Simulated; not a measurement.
# NiMn3N, HSE06: a self-consistent calculation at fixed positions

Program: an electronic-structure code (development build), plane waves with its own PAW datasets. The cell matches entry 1009044 of the Crystallography Open Database, at 1.041 times its volume per atom.

## Input

Lengths are in Å, energies in eV and positions fractional. Keys for the starting density, mixing and convergence are left out.

```yaml
crystal:
  lattice:
    - [3.938171, 0.0, 0.0]
    - [0.0, 3.938171, 0.0]
    - [0.0, 0.0, 3.938171]
  atoms:
    - { symbol: Ni, position: [0.0, 0.0, 0.0] }
    - { symbol: Mn, position: [0.0, 0.5, 0.5] }
    - { symbol: Mn, position: [0.5, 0.0, 0.5] }
    - { symbol: Mn, position: [0.5, 0.5, 0.0] }
    - { symbol: "N", position: [0.5, 0.5, 0.5] }
kpoints:
  mp_grid: { grid: [3, 3, 3], shift: [0, 0, 0] }
magnetization:
  spin_polarized: false
scf:
  occupations: { method: fermi_dirac }
hamiltonian:
  pseudopotentials: { kind: paw }
  xc: hse06
basis:
  ecutwfc: 420
```

## Result

The hybrid ran on the mesh above. Its free energy and density were then corrected to a 5×5×5 mesh, by adding the change that a PBE run showed between the two meshes.

- Free energy: -17908.1229 eV per cell, -3581.6246 eV per atom (its zero depends on the PAW datasets)
- Valence electrons: 68
- k-points at the start of the run: 4
- Spin: not polarised

Electrons near each atom are the smooth valence density's integral over a sphere (radii in Å: Ni 1.38, Mn 1.40, N 1.02). The spheres may overlap, only waves up to 11 Å⁻¹ are summed, and the values aren't ionic charges.

| Atom | Electrons |
|---|---|
| Ni 1 | 17.47 |
| Mn 2 | 14.75 |
| Mn 3 | 14.75 |
| Mn 4 | 14.75 |
| N 5 | 5.09 |

Long-wave Fourier components of the smooth valence density, as its integral over the cell times exp(-iG·r), in electrons:

| h k l | d, Å | Re | Im |
|---|---|---|---|
| 0 0 1 | 3.938 | -0.55 | 0.00 |
| 0 1 0 | 3.938 | -0.55 | 0.00 |
| 1 0 0 | 3.938 | -0.55 | 0.00 |
| 0 1 1 | 2.785 | 6.34 | 0.00 |
| 0 1 -1 | 2.785 | 6.34 | 0.00 |
| 1 0 1 | 2.785 | 6.34 | 0.00 |
| 1 0 -1 | 2.785 | 6.34 | 0.00 |
| 1 1 0 | 2.785 | 6.34 | 0.00 |
| 1 -1 0 | 2.785 | 6.34 | 0.00 |
| 1 1 1 | 2.274 | 34.3 | 0.00 |
| 1 1 -1 | 2.274 | 34.3 | 0.00 |
| 1 -1 1 | 2.274 | 34.3 | 0.00 |
| 1 -1 -1 | 2.274 | 34.3 | 0.00 |
| 0 0 2 | 1.969 | 34.5 | 0.00 |

This state isn't known to be the ground state.
